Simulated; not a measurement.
# Ca2Ir2O6, r2SCAN: a self-consistent calculation at fixed positions

Program: an electronic-structure code (development build), plane waves with its own PAW datasets. The cell matches entry 9010359 of the Crystallography Open Database, at 0.993 times its volume per atom.

## Input

Lengths are in Å, energies in eV and positions fractional. Keys for the starting density, mixing and convergence are left out.

```yaml
crystal:
  lattice:
    - [1.56343777, 4.92586895, 0.0]
    - [1.56343777, -4.92586895, 0.0]
    - [0.0, 0.0, -7.27746491]
  atoms:
    - { symbol: Ca, position: [0.25028, 0.74972, 0.013] }
    - { symbol: Ca, position: [0.74972, 0.25028, 0.513] }
    - { symbol: Ir, position: [0.0002, 0.9998, 0.761] }
    - { symbol: Ir, position: [0.9998, 0.0002, 0.261] }
    - { symbol: O, position: [0.92547, 0.07453, 0.00793] }
    - { symbol: O, position: [0.07453, 0.92547, 0.50793] }
    - { symbol: O, position: [0.62873, 0.37127, 0.80835] }
    - { symbol: O, position: [0.37127, 0.62873, 0.30835] }
    - { symbol: O, position: [0.62505, 0.37495, 0.20729] }
    - { symbol: O, position: [0.37495, 0.62505, 0.70729] }
kpoints:
  mp_grid: { grid: [6, 6, 3], shift: [0.0, 0.0, 0.5] }
magnetization:
  spin_polarized: false
scf:
  occupations: { method: fermi_dirac }
  lower_state_search: "off"
hamiltonian:
  pseudopotentials: { kind: paw }
  xc: r2scan
basis:
  ecutwfc: 500
```

## Result

- Free energy: -30955.6333 eV per cell, -3095.5633 eV per atom (its zero depends on the PAW datasets)
- Energy extrapolated to zero smearing: -30955.5465 eV per cell
- Valence electrons: 90
- k-points at the start of the run: 26
- Spin: not polarised

Electrons near each atom are the smooth valence density's integral over a sphere (radii in Å: Ca 1.40, Ir 1.40, O 0.95). The spheres may overlap, only waves up to 11 Å⁻¹ are summed, and the values aren't ionic charges.

| Atom | Electrons |
|---|---|
| Ca 1 | 8.62 |
| Ca 2 | 8.62 |
| Ir 3 | 16.51 |
| Ir 4 | 16.51 |
| O 5 | 5.81 |
| O 6 | 5.81 |
| O 7 | 5.74 |
| O 8 | 5.74 |
| O 9 | 5.75 |
| O 10 | 5.75 |

Long-wave Fourier components of the smooth valence density, as its integral over the cell times exp(-iG·r), in electrons:

| h k l | d, Å | Re | Im |
|---|---|---|---|
| 1 -1 0 | 4.926 | 17.6 | 0.00 |
| 1 -1 1 | 4.079 | 0.15 | 1.86 |
| 1 -1 -1 | 4.079 | -0.15 | 1.86 |
| 0 0 2 | 3.639 | -15.9 | 1.62 |
| 0 1 0 | 2.980 | 14.9 | 0.00 |
| 1 0 0 | 2.980 | 14.9 | 0.00 |
| 1 -1 2 | 2.927 | -24.2 | 3.62 |
| 1 -1 -2 | 2.927 | -24.2 | -3.62 |
| 0 1 1 | 2.758 | 0.59 | 2.81 |
| 0 1 -1 | 2.758 | -0.59 | 2.81 |
| 1 0 1 | 2.758 | -0.59 | -2.81 |
| 1 0 -1 | 2.758 | 0.59 | -2.81 |
| 2 -2 0 | 2.463 | 7.25 | 0.00 |
| 2 -2 1 | 2.333 | -0.22 | 7.00 |

This state isn't known to be the ground state.
